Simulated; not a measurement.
# Sn4Hf4, a composed functional: a self-consistent calculation at fixed positions

Program: an electronic-structure code (development build), plane waves with its own PAW datasets. The cell matches entry 2310242 of the Crystallography Open Database, at 1.042 times its volume per atom.

## Input

Lengths are in Å, energies in eV and positions fractional. Keys for the starting density, mixing and convergence are left out.

```yaml
crystal:
  lattice:
    - [5.671629, 0.0, 0.0]
    - [0.0, 5.671629, 0.0]
    - [0.0, 0.0, 5.671629]
  atoms:
    - { symbol: Sn, position: [0.845, 0.845, 0.845] }
    - { symbol: Sn, position: [0.655, 0.155, 0.345] }
    - { symbol: Sn, position: [0.345, 0.655, 0.155] }
    - { symbol: Sn, position: [0.155, 0.345, 0.655] }
    - { symbol: Hf, position: [0.155, 0.155, 0.155] }
    - { symbol: Hf, position: [0.345, 0.845, 0.655] }
    - { symbol: Hf, position: [0.655, 0.345, 0.845] }
    - { symbol: Hf, position: [0.845, 0.655, 0.345] }
kpoints:
  mp_grid: { grid: [3, 3, 3], shift: [0.0, 0.0, 0.0] }
magnetization:
  spin_polarized: false
scf:
  occupations: { method: fermi_dirac }
  lower_state_search: "off"
hamiltonian:
  pseudopotentials: { kind: paw }
  xc: { exchange: r2scan, correlation: pbe }
basis:
  ecutwfc: 500
```

## Result

- Free energy: -87078.8210 eV per cell, -10884.8526 eV per atom (its zero depends on the PAW datasets)
- Energy extrapolated to zero smearing: -87078.7266 eV per cell
- Valence electrons: 160
- k-points at the start of the run: 4
- Spin: not polarised

Electrons near each atom are the smooth valence density's integral over a sphere (radii in Å: Sn 1.40, Hf 1.40). The spheres may overlap, only waves up to 11 Å⁻¹ are summed, and the values aren't ionic charges.

| Atom | Electrons |
|---|---|
| Sn 1 | 12.40 |
| Sn 2 | 12.40 |
| Sn 3 | 12.40 |
| Sn 4 | 12.40 |
| Hf 5 | 23.83 |
| Hf 6 | 23.83 |
| Hf 7 | 23.83 |
| Hf 8 | 23.83 |

Long-wave Fourier components of the smooth valence density, as its integral over the cell times exp(-iG·r), in electrons:

| h k l | d, Å | Re | Im |
|---|---|---|---|
| 0 1 1 | 4.010 | 0.00 | -19.1 |
| 0 1 -1 | 4.010 | 0.00 | -19.1 |
| 1 0 1 | 4.010 | 0.00 | -19.1 |
| 1 0 -1 | 4.010 | 0.00 | 19.1 |
| 1 1 0 | 4.010 | 0.00 | -19.1 |
| 1 -1 0 | 4.010 | 0.00 | -19.1 |
| 1 1 1 | 3.275 | 19.1 | 21.5 |
| 1 1 -1 | 3.275 | 19.1 | -21.5 |
| 1 -1 1 | 3.275 | 19.1 | -21.5 |
| 1 -1 -1 | 3.275 | 19.1 | 21.5 |
| 0 0 2 | 2.836 | -35.9 | 0.00 |
| 0 2 0 | 2.836 | -35.9 | 0.00 |
| 2 0 0 | 2.836 | -35.9 | 0.00 |
| 0 1 2 | 2.536 | 0.00 | -17.3 |

This state isn't known to be the ground state.
